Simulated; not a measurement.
# F6KTl2Mo, PBE: a self-consistent calculation at fixed positions

Program: an electronic-structure code (development build), plane waves with its own PAW datasets. The cell is strained, with displaced atoms. It was generated, and needn't be a real material.

## Input

Lengths are in Å, energies in eV and positions fractional. Keys for the starting density, mixing and convergence are left out.

```yaml
crystal:
  lattice:
    - [-0.010323, 4.381389, 4.473303]
    - [4.51155, -0.063062, 4.526042]
    - [4.525136, 4.447713, -0.076647]
  atoms:
    - { symbol: F, position: [0.764568, 0.243638, 0.215933] }
    - { symbol: F, position: [0.21228, 0.79593, 0.25815] }
    - { symbol: F, position: [0.195184, 0.784892, 0.782239] }
    - { symbol: F, position: [0.781085, 0.25827, 0.777294] }
    - { symbol: F, position: [0.236954, 0.241215, 0.754865] }
    - { symbol: F, position: [0.766307, 0.801104, 0.241269] }
    - { symbol: K, position: [0.514679, 0.460564, 0.51356] }
    - { symbol: Tl, position: [0.242308, 0.224921, 0.250312] }
    - { symbol: Tl, position: [0.776318, 0.776593, 0.700525] }
    - { symbol: Mo, position: [0.955604, 0.058312, 0.965904] }
kpoints:
  mp_grid: { grid: [4, 4, 4], shift: [0.5, 0.0, 0.5] }
magnetization:
  spin_polarized: false
scf:
  occupations: { method: fermi_dirac }
  lower_state_search: "off"
hamiltonian:
  pseudopotentials: { kind: paw }
  xc: pbe
basis:
  ecutwfc: 420
```

## Result

- Free energy: -34233.6262 eV per cell, -3423.3626 eV per atom (its zero depends on the PAW datasets)
- Energy extrapolated to zero smearing: -34233.4737 eV per cell
- Valence electrons: 91
- k-points at the start of the run: 32
- Spin: not polarised

Electrons near each atom are the smooth valence density's integral over a sphere (radii in Å: F 0.96, K 1.40, Tl 1.40, Mo 1.40). The spheres may overlap, only waves up to 11 Å⁻¹ are summed, and the values aren't ionic charges.

| Atom | Electrons |
|---|---|
| F 1 | 6.73 |
| F 2 | 6.65 |
| F 3 | 6.68 |
| F 4 | 6.97 |
| F 5 | 6.70 |
| F 6 | 6.68 |
| K 7 | 8.00 |
| Tl 8 | 11.10 |
| Tl 9 | 11.10 |
| Mo 10 | 13.74 |

Long-wave Fourier components of the smooth valence density, as its integral over the cell times exp(-iG·r), in electrons:

| h k l | d, Å | Re | Im |
|---|---|---|---|
| 0 0 1 | 5.259 | 4.58 | 2.24 |
| 0 1 0 | 5.238 | 12.3 | -6.21 |
| 1 0 0 | 5.156 | 12.4 | 3.74 |
| 1 1 1 | 5.140 | 8.05 | -0.36 |
| 1 1 0 | 4.537 | 11.6 | 1.66 |
| 0 1 1 | 4.524 | 10.7 | -7.28 |
| 1 0 1 | 4.445 | 10.1 | 4.68 |
| 0 1 -1 | 3.222 | 15.1 | -3.82 |
| 1 0 -1 | 3.212 | 17.0 | -2.00 |
| 1 2 1 | 3.195 | 16.3 | -0.55 |
| 1 1 2 | 3.171 | 17.2 | 8.31 |
| 1 -1 0 | 3.169 | 16.4 | -0.59 |
| 2 1 1 | 3.130 | 17.0 | 9.32 |
| 1 1 -1 | 2.756 | 6.55 | -3.60 |

This state isn't known to be the ground state.
